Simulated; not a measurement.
# Lu4H7, PBE: a self-consistent calculation at fixed positions

Program: an electronic-structure code (development build), plane waves with its own PAW datasets. The cell is a crystal's, with a point defect. It was generated, and needn't be a real material.

## Input

Lengths are in Å, energies in eV and positions fractional. Keys for the starting density, mixing and convergence are left out.

```yaml
crystal:
  lattice:
    - [-4.995768, 2.395004, 2.469503]
    - [2.523381, -2.559923, 5.15492]
    - [2.59044, 2.595737, -0.015622]
  atoms:
    - { symbol: Lu, position: [0.029851, 0.998148, 0.01082] }
    - { symbol: Lu, position: [0.001055, 0.521233, 0.494324] }
    - { symbol: Lu, position: [0.493551, 0.751846, 0.253998] }
    - { symbol: Lu, position: [0.50005, 0.248111, 0.759469] }
    - { symbol: H, position: [0.111931, 0.192667, 0.576901] }
    - { symbol: H, position: [0.62212, 0.942122, 0.748479] }
    - { symbol: H, position: [0.609242, 0.432812, 0.260874] }
    - { symbol: H, position: [0.352803, 0.565984, 0.699515] }
    - { symbol: H, position: [0.382289, 0.050972, 0.18548] }
    - { symbol: H, position: [0.878768, 0.309261, 0.927338] }
    - { symbol: H, position: [0.879631, 0.788237, 0.452344] }
kpoints:
  mp_grid: { grid: [3, 3, 5], shift: [0.5, 0.5, 0.5] }
magnetization:
  spin_polarized: false
scf:
  occupations: { method: fermi_dirac }
  lower_state_search: "off"
hamiltonian:
  pseudopotentials: { kind: paw }
  xc: pbe
basis:
  ecutwfc: 420
```

## Result

- Free energy: -59046.6223 eV per cell, -5367.8748 eV per atom (its zero depends on the PAW datasets)
- Energy extrapolated to zero smearing: -59046.5566 eV per cell
- Valence electrons: 107
- k-points at the start of the run: 23
- Spin: not polarised

Electrons near each atom are the smooth valence density's integral over a sphere (radii in Å: Lu 1.40, H 0.66). The spheres may overlap, only waves up to 11 Å⁻¹ are summed, and the values aren't ionic charges.

| Atom | Electrons |
|---|---|
| Lu 1 | 22.89 |
| Lu 2 | 22.94 |
| Lu 3 | 22.91 |
| Lu 4 | 22.91 |
| H 5 | 0.69 |
| H 6 | 0.69 |
| H 7 | 0.70 |
| H 8 | 0.70 |
| H 9 | 0.72 |
| H 10 | 0.67 |
| H 11 | 0.71 |

Long-wave Fourier components of the smooth valence density, as its integral over the cell times exp(-iG·r), in electrons:

| h k l | d, Å | Re | Im |
|---|---|---|---|
| 0 1 0 | 6.195 | 0.95 | 2.52 |
| 1 0 0 | 5.696 | -0.88 | -4.67 |
| 1 -1 0 | 4.596 | -1.17 | -6.40 |
| 1 1 0 | 3.881 | -0.13 | -1.27 |
| 1 0 -1 | 3.494 | -0.75 | -1.56 |
| 0 0 1 | 3.487 | -0.07 | -1.43 |
| 0 1 -1 | 3.119 | -0.24 | -3.97 |
| 1 -1 -1 | 3.101 | 0.90 | -2.68 |
| 0 2 0 | 3.097 | -0.29 | -3.84 |
| 1 1 -1 | 2.988 | 68.6 | -3.42 |
| 0 1 1 | 2.964 | 67.6 | -4.82 |
| 1 -2 0 | 2.936 | 66.2 | 0.87 |
| 2 0 0 | 2.848 | 65.4 | -4.32 |
| 2 -1 0 | 2.771 | 1.49 | -8.10 |

This state isn't known to be the ground state.
